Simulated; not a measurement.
# Ge2As2Ta2, LDA: a self-consistent calculation at fixed positions

Program: an electronic-structure code (development build), plane waves with its own PAW datasets. The cell is a known structure type with other elements put in, then strained and with its atoms displaced. It was generated, and needn't be a real material.

## Input

Lengths are in Å, energies in eV and positions fractional. Keys for the starting density, mixing and convergence are left out.

```yaml
crystal:
  lattice:
    - [3.524601, 0.013103, -0.013765]
    - [0.013103, 3.713189, -0.025506]
    - [-0.030909, -0.057274, 7.979086]
  atoms:
    - { symbol: Ge, position: [0.002972, 0.991073, 0.002277] }
    - { symbol: Ge, position: [0.536689, 0.46217, 0.003478] }
    - { symbol: As, position: [0.499008, 0.002956, 0.618166] }
    - { symbol: As, position: [0.027584, 0.483433, 0.395641] }
    - { symbol: Ta, position: [0.46643, 0.003627, 0.247275] }
    - { symbol: Ta, position: [0.022897, 0.491891, 0.73359] }
kpoints:
  mp_grid: { grid: [5, 5, 3], shift: [0.5, 0.5, 0.5] }
magnetization:
  spin_polarized: false
scf:
  occupations: { method: fermi_dirac }
  lower_state_search: "off"
hamiltonian:
  pseudopotentials: { kind: paw }
  xc: lda
basis:
  ecutwfc: 420
```

## Result

- Free energy: -37345.8185 eV per cell, -6224.3031 eV per atom (its zero depends on the PAW datasets)
- Energy extrapolated to zero smearing: -37345.7880 eV per cell
- Valence electrons: 84
- k-points at the start of the run: 38
- Spin: not polarised

Electrons near each atom are the smooth valence density's integral over a sphere (radii in Å: Ge 1.40, As 1.40, Ta 1.40). The spheres may overlap, only waves up to 11 Å⁻¹ are summed, and the values aren't ionic charges.

| Atom | Electrons |
|---|---|
| Ge 1 | 13.43 |
| Ge 2 | 13.39 |
| As 3 | 14.21 |
| As 4 | 14.17 |
| Ta 5 | 11.24 |
| Ta 6 | 11.18 |

Long-wave Fourier components of the smooth valence density, as its integral over the cell times exp(-iG·r), in electrons:

| h k l | d, Å | Re | Im |
|---|---|---|---|
| 0 0 1 | 7.978 | 3.78 | 0.38 |
| 0 0 2 | 3.989 | 9.22 | -3.22 |
| 0 1 0 | 3.713 | 0.37 | -3.95 |
| 1 0 0 | 3.525 | 0.20 | -2.56 |
| 0 1 -1 | 3.384 | 2.15 | 0.18 |
| 0 1 1 | 3.348 | 1.34 | -1.65 |
| 1 0 -1 | 3.233 | 0.45 | 3.10 |
| 1 0 1 | 3.215 | -2.56 | 4.19 |
| 0 1 -2 | 2.737 | -2.08 | 16.0 |
| 0 1 2 | 2.699 | -0.84 | -18.7 |
| 0 0 3 | 2.659 | 28.5 | -1.94 |
| 1 0 -2 | 2.651 | 0.48 | -13.7 |
| 1 0 2 | 2.631 | 3.15 | 20.5 |
| 1 1 0 | 2.565 | -10.9 | 0.61 |

This state isn't known to be the ground state.
